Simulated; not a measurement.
# Ca2Ti2N4, a composed functional: a self-consistent calculation at fixed positions

Program: an electronic-structure code (development build), plane waves with its own PAW datasets. The cell is strained, with displaced atoms. It was generated, and needn't be a real material.

## Input

Lengths are in Å, energies in eV and positions fractional. Keys for the starting density, mixing and convergence are left out.

```yaml
crystal:
  lattice:
    - [3.864203, 5.3e-05, -0.066836]
    - [4.9e-05, 3.65584, -0.010624]
    - [-0.128069, -0.022177, 7.42115]
  atoms:
    - { symbol: Ca, position: [0.068839, 0.002467, 0.85728] }
    - { symbol: Ca, position: [0.581288, 0.481684, 0.145688] }
    - { symbol: Ti, position: [0.069828, 0.023765, 0.414056] }
    - { symbol: Ti, position: [0.573617, 0.504362, 0.583328] }
    - { symbol: "N", position: [0.585063, 0.973197, 0.479739] }
    - { symbol: "N", position: [0.092513, 0.496406, 0.511977] }
    - { symbol: "N", position: [0.120928, 0.994106, 0.172794] }
    - { symbol: "N", position: [0.623644, 0.537465, 0.837651] }
kpoints:
  mp_grid: { grid: [5, 5, 3], shift: [0.5, 0.0, 0.0] }
magnetization:
  spin_polarized: false
scf:
  occupations: { method: fermi_dirac, width: 0.09 }
  lower_state_search: "off"
hamiltonian:
  pseudopotentials: { kind: paw }
  xc: { exchange: rpw86, correlation: pbe }
basis:
  ecutwfc: 420
```

## Result

- Free energy: -10278.0906 eV per cell, -1284.7613 eV per atom (its zero depends on the PAW datasets)
- Energy extrapolated to zero smearing: -10278.0906 eV per cell
- Valence electrons: 64
- k-points at the start of the run: 38
- Spin: not polarised

Electrons near each atom are the smooth valence density's integral over a sphere (radii in Å: Ca 1.40, Ti 1.40, N 1.02). The spheres may overlap, only waves up to 11 Å⁻¹ are summed, and the values aren't ionic charges.

| Atom | Electrons |
|---|---|
| Ca 1 | 8.57 |
| Ca 2 | 8.56 |
| Ti 3 | 12.34 |
| Ti 4 | 12.14 |
| N 5 | 5.11 |
| N 6 | 5.13 |
| N 7 | 4.91 |
| N 8 | 4.86 |

Long-wave Fourier components of the smooth valence density, as its integral over the cell times exp(-iG·r), in electrons:

| h k l | d, Å | Re | Im |
|---|---|---|---|
| 0 0 1 | 7.418 | -12.5 | -0.66 |
| 1 0 0 | 3.862 | 0.29 | 0.54 |
| 0 0 2 | 3.709 | 8.72 | 0.90 |
| 0 1 0 | 3.656 | 0.02 | -0.17 |
| 1 0 -1 | 3.475 | 3.61 | 3.23 |
| 1 0 1 | 3.378 | -3.26 | -2.38 |
| 0 1 -1 | 3.287 | 1.88 | 5.99 |
| 0 1 1 | 3.272 | -1.58 | -5.31 |
| 1 0 -2 | 2.723 | -5.48 | -14.4 |
| 1 -1 0 | 2.655 | 20.9 | -9.66 |
| 1 1 0 | 2.655 | 18.9 | -12.9 |
| 1 0 2 | 2.630 | 4.72 | 14.1 |
| 0 1 -2 | 2.611 | -0.36 | -17.1 |
| 0 1 2 | 2.596 | -0.70 | 16.7 |

This state isn't known to be the ground state.
